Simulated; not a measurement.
# Tl8Se16Al8, r2SCAN: a self-consistent calculation at fixed positions

Program: an electronic-structure code (development build), plane waves with its own PAW datasets. The cell is disordered. It was generated, and needn't be a real material.

## Input

Lengths are in Å, energies in eV and positions fractional. Keys for the starting density, mixing and convergence are left out.

```yaml
crystal:
  lattice:
    - [9.286328, 0.550145, -0.931584]
    - [-0.240829, 8.516243, -2.439613]
    - [0.970066, -1.207804, 11.287778]
  atoms:
    - { symbol: Tl, position: [0.915869, 0.892997, 0.155724] }
    - { symbol: Tl, position: [0.90922, 0.209282, 0.67831] }
    - { symbol: Tl, position: [0.247432, 0.818689, 0.763471] }
    - { symbol: Tl, position: [0.993424, 0.49166, 0.034292] }
    - { symbol: Tl, position: [0.950267, 0.705458, 0.845161] }
    - { symbol: Tl, position: [0.753138, 0.585233, 0.316735] }
    - { symbol: Tl, position: [0.230573, 0.391465, 0.212312] }
    - { symbol: Tl, position: [0.677603, 0.637189, 0.988126] }
    - { symbol: Se, position: [0.999756, 0.077117, 0.889001] }
    - { symbol: Se, position: [0.326922, 0.729853, 0.482618] }
    - { symbol: Se, position: [0.182817, 0.760448, 0.261618] }
    - { symbol: Se, position: [0.574709, 0.730474, 0.762248] }
    - { symbol: Se, position: [0.356833, 0.749323, 0.998301] }
    - { symbol: Se, position: [0.517279, 0.909519, 0.386212] }
    - { symbol: Se, position: [0.723782, 0.993681, 0.964939] }
    - { symbol: Se, position: [0.527067, 0.447769, 0.443608] }
    - { symbol: Se, position: [0.302406, 0.401663, 0.921189] }
    - { symbol: Se, position: [0.134254, 0.435978, 0.639927] }
    - { symbol: Se, position: [0.249761, 0.138321, 0.674458] }
    - { symbol: Se, position: [0.218362, 0.037538, 0.18825] }
    - { symbol: Se, position: [0.790985, 0.493267, 0.597617] }
    - { symbol: Se, position: [0.327087, 0.204401, 0.447754] }
    - { symbol: Se, position: [0.696628, 0.858604, 0.585087] }
    - { symbol: Se, position: [0.516746, 0.085611, 0.8007] }
    - { symbol: Al, position: [0.015975, 0.218545, 0.395675] }
    - { symbol: Al, position: [0.570656, 0.270845, 0.16336] }
    - { symbol: Al, position: [0.466234, 0.599176, 0.17672] }
    - { symbol: Al, position: [0.045681, 0.582049, 0.453664] }
    - { symbol: Al, position: [0.897416, 0.245266, 0.152511] }
    - { symbol: Al, position: [0.935442, 0.892769, 0.43243] }
    - { symbol: Al, position: [0.710394, 0.144446, 0.358347] }
    - { symbol: Al, position: [0.519919, 0.384269, 0.715686] }
kpoints:
  mp_grid: { grid: [2, 3, 2], shift: [0.0, 0.0, 0.5] }
magnetization:
  spin_polarized: false
scf:
  occupations: { method: fermi_dirac }
  lower_state_search: "off"
hamiltonian:
  pseudopotentials: { kind: paw }
  xc: r2scan
basis:
  ecutwfc: 500
```

## Result

- Free energy: -183632.9357 eV per cell, -5738.5292 eV per atom (its zero depends on the PAW datasets)
- Energy extrapolated to zero smearing: -183632.6059 eV per cell
- Valence electrons: 384
- k-points at the start of the run: 6
- Spin: not polarised

Electrons near each atom are the smooth valence density's integral over a sphere (radii in Å: Tl 1.40, Se 1.40, Al 1.40). The spheres may overlap, only waves up to 11 Å⁻¹ are summed, and the values aren't ionic charges.

| Atom | Electrons |
|---|---|
| Tl 1 | 11.27 |
| Tl 2 | 11.22 |
| Tl 3 | 11.20 |
| Tl 4 | 11.22 |
| Tl 5 | 11.23 |
| Tl 6 | 11.25 |
| Tl 7 | 11.24 |
| Tl 8 | 11.23 |
| Se 9 | 14.81 |
| Se 10 | 14.75 |
| Se 11 | 14.81 |
| Se 12 | 14.76 |
| Se 13 | 14.76 |
| Se 14 | 14.73 |
| Se 15 | 14.80 |
| Se 16 | 14.76 |
| Se 17 | 14.73 |
| Se 18 | 14.84 |
| Se 19 | 14.68 |
| Se 20 | 14.76 |
| Se 21 | 14.78 |
| Se 22 | 14.67 |
| Se 23 | 14.71 |
| Se 24 | 14.65 |
| Al 25 | 1.66 |
| Al 26 | 1.64 |
| Al 27 | 1.67 |
| Al 28 | 1.63 |
| Al 29 | 1.68 |
| Al 30 | 1.66 |
| Al 31 | 1.63 |
| Al 32 | 1.51 |

Long-wave Fourier components of the smooth valence density, as the integral over the cell of the density times exp(-iG·r), in electrons:

| h k l | d, Å | Re | Im |
|---|---|---|---|
| 0 0 1 | 10.553 | -5.92 | 30.2 |
| 1 0 0 | 9.334 | -14.7 | -31.7 |
| 0 1 0 | 8.197 | 7.01 | 34.4 |
| 0 1 -1 | 8.122 | 4.36 | 7.35 |
| 1 0 1 | 6.996 | 12.1 | 1.91 |
| 1 0 -1 | 6.987 | 51.0 | 4.51 |
| 1 1 0 | 6.328 | -32.7 | -22.9 |
| 1 1 -1 | 6.291 | 7.57 | 50.0 |
| 1 -1 0 | 6.003 | 17.6 | 19.6 |
| 1 -1 1 | 5.976 | -22.2 | 16.6 |
| 0 1 1 | 5.541 | 30.2 | 19.8 |
| 0 1 -2 | 5.472 | -13.5 | -8.26 |
| 0 0 2 | 5.277 | 3.74 | 12.5 |
| 1 1 1 | 4.843 | 23.7 | 1.38 |

This state isn't known to be the ground state.
